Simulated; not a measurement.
# KW2F7, r2SCAN: a self-consistent calculation at fixed positions

Program: an electronic-structure code (development build), plane waves with its own PAW datasets. The cell is a known structure type with other elements put in, then strained and with its atoms displaced. It was generated, and needn't be a real material.

## Input

Lengths are in Å, energies in eV and positions fractional. Keys for the starting density, mixing and convergence are left out.

```yaml
crystal:
  lattice:
    - [6.138883, -0.078255, 0.022542]
    - [-0.050552, 3.951948, -0.011791]
    - [-2.627091, 0.017564, 5.510181]
  atoms:
    - { symbol: K, position: [0.500629, 0.500313, 0.005505] }
    - { symbol: W, position: [0.184951, 0.000215, 0.309793], spin: 1.0 }
    - { symbol: W, position: [0.813408, 0.997122, 0.695665], spin: 1.0 }
    - { symbol: F, position: [0.544779, 0.002079, 0.330784] }
    - { symbol: F, position: [0.454029, 0.999933, 0.663748] }
    - { symbol: F, position: [0.167596, 0.997946, 0.956051] }
    - { symbol: F, position: [0.833752, 0.999931, 0.040448] }
    - { symbol: F, position: [0.209733, 0.510378, 0.294227] }
    - { symbol: F, position: [0.787364, 0.491335, 0.707759] }
    - { symbol: F, position: [0.005554, 0.892154, 0.507933] }
kpoints:
  mp_grid: { grid: [3, 5, 3], shift: [0.0, 0.5, 0.0] }
magnetization:
  spin_polarized: true
scf:
  occupations: { method: fermi_dirac }
hamiltonian:
  pseudopotentials: { kind: paw }
  xc: r2scan
basis:
  ecutwfc: 500
```

## Result

- Free energy: -28006.2882 eV per cell, -2800.6288 eV per atom (its zero depends on the PAW datasets)
- Energy extrapolated to zero smearing: -28006.2414 eV per cell
- Valence electrons: 86
- k-points at the start of the run: 23
- Spin: collinear
- Total spin moment of the cell: about 4.5 μB

Electrons near each atom are the smooth valence density's integral over a sphere (radii in Å: K 1.40, W 1.40, F 0.96). The spheres may overlap, only waves up to 11 Å⁻¹ are summed, and the values aren't ionic charges. The spin moments are the program's own, from other spheres that don't overlap.

| Atom | Electrons | Spin moment, μB |
|---|---|---|
| K 1 | 7.83 | 0.00 |
| W 2 | 12.78 | 1.23 |
| W 3 | 12.79 | 0.80 |
| F 4 | 6.79 | 0.05 |
| F 5 | 6.79 | 0.04 |
| F 6 | 6.81 | 0.06 |
| F 7 | 6.81 | 0.04 |
| F 8 | 6.85 | 0.09 |
| F 9 | 6.85 | 0.10 |
| F 10 | 6.83 | 0.06 |

Long-wave Fourier components of the smooth valence density, as its integral over the cell times exp(-iG·r), in electrons:

| h k l | d, Å | Re | Im |
|---|---|---|---|
| 1 0 0 | 5.550 | 5.15 | -0.17 |
| 0 0 1 | 5.520 | -4.57 | 0.29 |
| 1 0 -1 | 5.170 | 19.7 | 0.06 |
| 0 1 0 | 3.951 | 29.4 | 4.04 |
| 1 0 1 | 3.276 | -22.1 | 1.08 |
| 1 -1 0 | 3.258 | 7.34 | -3.96 |
| 0 1 -1 | 3.221 | -7.21 | -3.87 |
| 0 1 1 | 3.204 | -6.67 | -2.99 |
| 1 1 0 | 3.180 | 8.56 | 3.34 |
| 1 -1 -1 | 3.167 | 7.98 | 3.48 |
| 1 1 -1 | 3.112 | 7.36 | -3.16 |
| 2 0 -1 | 3.058 | 13.6 | 1.00 |
| 1 0 -2 | 3.043 | -12.9 | -0.95 |
| 2 0 0 | 2.775 | -5.06 | -0.55 |

This state isn't known to be the ground state.
